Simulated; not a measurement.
# Al4Tb2Ge2Ni, a composed functional: a self-consistent calculation at fixed positions

Program: an electronic-structure code (development build), plane waves with its own PAW datasets. The cell is disordered. It was generated, and needn't be a real material.

## Input

Lengths are in Å, energies in eV and positions fractional. Keys for the starting density, mixing and convergence are left out.

```yaml
crystal:
  lattice:
    - [5.760601, -1.076173, -0.512184]
    - [-0.158418, 6.132834, -0.648708]
    - [-0.89044, 0.038396, 4.900677]
  atoms:
    - { symbol: Al, position: [0.289728, 0.367358, 0.495656] }
    - { symbol: Al, position: [0.902722, 0.160056, 0.181213] }
    - { symbol: Al, position: [0.563533, 0.303737, 0.23087] }
    - { symbol: Al, position: [0.794676, 0.137651, 0.67646] }
    - { symbol: Tb, position: [0.35061, 0.847818, 0.2675] }
    - { symbol: Tb, position: [0.674661, 0.713908, 0.858368] }
    - { symbol: Ge, position: [0.928873, 0.855452, 0.442026] }
    - { symbol: Ge, position: [0.187155, 0.388234, 0.989082] }
    - { symbol: Ni, position: [0.949312, 0.498186, 0.568585] }
kpoints:
  mp_grid: { grid: [3, 3, 4], shift: [0.5, 0.5, 0.0] }
magnetization:
  spin_polarized: false
scf:
  occupations: { method: fermi_dirac, width: 0.0136 }
  lower_state_search: standard
hamiltonian:
  pseudopotentials: { kind: paw }
  xc: { exchange: r2scan, correlation: pbesol }
basis:
  ecutwfc: 500
```

## Result

- Free energy: -36560.6588 eV per cell, -4062.2954 eV per atom (its zero depends on the PAW datasets)
- Energy extrapolated to zero smearing: -36560.6556 eV per cell
- Valence electrons: 96
- k-points at the start of the run: 19
- Spin: not polarised

Electrons near each atom are the smooth valence density's integral over a sphere (radii in Å: Al 1.40, Tb 1.40, Ge 1.40, Ni 1.38). The spheres may overlap, only waves up to 11 Å⁻¹ are summed, and the values aren't ionic charges.

| Atom | Electrons |
|---|---|
| Al 1 | 2.45 |
| Al 2 | 2.67 |
| Al 3 | 2.43 |
| Al 4 | 2.54 |
| Tb 5 | 16.88 |
| Tb 6 | 16.91 |
| Ge 7 | 13.38 |
| Ge 8 | 13.40 |
| Ni 9 | 17.93 |

Long-wave Fourier components of the smooth valence density, as its integral over the cell times exp(-iG·r), in electrons:

| h k l | d, Å | Re | Im |
|---|---|---|---|
| 0 1 0 | 5.978 | -12.4 | 24.1 |
| 1 0 0 | 5.524 | 14.8 | 2.33 |
| 0 0 1 | 4.752 | -7.59 | -1.72 |
| 1 -1 0 | 4.623 | -1.11 | 7.15 |
| 1 0 -1 | 4.256 | -0.33 | -15.9 |
| 0 1 -1 | 4.028 | -6.33 | 12.0 |
| 1 1 0 | 3.658 | -25.3 | -8.57 |
| 1 -1 -1 | 3.539 | 19.3 | 6.81 |
| 0 1 1 | 3.473 | 0.37 | -25.3 |
| 1 1 -1 | 3.400 | -4.74 | 14.0 |
| 1 0 1 | 3.179 | -36.8 | -3.16 |
| 1 -1 1 | 3.127 | 11.9 | 31.2 |
| 0 2 0 | 2.989 | -1.93 | 24.8 |
| 1 -2 0 | 2.926 | -0.22 | -12.1 |

This state isn't known to be the ground state.
